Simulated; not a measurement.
# AgI, a composed functional: a self-consistent calculation at fixed positions

Program: an electronic-structure code (development build), plane waves with its own PAW datasets. The cell matches entry 9011693 of the Crystallography Open Database, at 1.033 times its volume per atom.

## Input

Lengths are in Å, energies in eV and positions fractional. Keys for the starting density, mixing and convergence are left out.

```yaml
crystal:
  lattice:
    - [0.0, 3.28492634, 3.28492634]
    - [3.28492634, 0.0, 3.28492634]
    - [3.28492634, 3.28492634, 0.0]
  atoms:
    - { symbol: Ag, position: [0.25, 0.25, 0.25] }
    - { symbol: I, position: [0.0, 0.0, 0.0] }
kpoints:
  mp_grid: { grid: [5, 5, 5], shift: [0.0, 0.0, 0.0] }
magnetization:
  spin_polarized: false
scf:
  occupations: { method: tetrahedron }
  lower_state_search: "off"
hamiltonian:
  pseudopotentials: { kind: paw }
  xc: { exchange: { slater: 0.3, rpbe: 0.7 }, correlation: pbe }
basis:
  ecutwfc: 420
```

## Result

- Free energy: -14994.7946 eV per cell, -7497.3973 eV per atom (its zero depends on the PAW datasets)
- Valence electrons: 36
- k-points at the start of the run: 10
- Spin: not polarised

Electrons near each atom are the smooth valence density's integral over a sphere (radii in Å: Ag 1.40, I 1.40). The spheres may overlap, only waves up to 11 Å⁻¹ are summed, and the values aren't ionic charges.

| Atom | Electrons |
|---|---|
| Ag 1 | 17.98 |
| I 2 | 15.09 |

Long-wave Fourier components of the smooth valence density, as its integral over the cell times exp(-iG·r), in electrons:

| h k l | d, Å | Re | Im |
|---|---|---|---|
| 1 1 1 | 3.793 | 12.0 | 14.5 |
| 0 0 1 | 3.793 | 12.0 | -14.5 |
| 0 1 0 | 3.793 | 12.0 | -14.5 |
| 1 0 0 | 3.793 | 12.0 | -14.5 |
| 0 1 1 | 3.285 | -2.57 | 0.00 |
| 1 0 1 | 3.285 | -2.57 | 0.00 |
| 1 1 0 | 3.285 | -2.57 | 0.00 |
| 1 2 1 | 2.323 | 17.9 | 0.00 |
| 2 1 1 | 2.323 | 17.9 | 0.00 |
| 1 1 2 | 2.323 | 17.9 | 0.00 |
| 1 -1 0 | 2.323 | 17.9 | 0.00 |
| 0 1 -1 | 2.323 | 17.9 | 0.00 |
| 1 0 -1 | 2.323 | 17.9 | 0.00 |
| 1 2 0 | 1.981 | 6.37 | 8.29 |

This state isn't known to be the ground state.
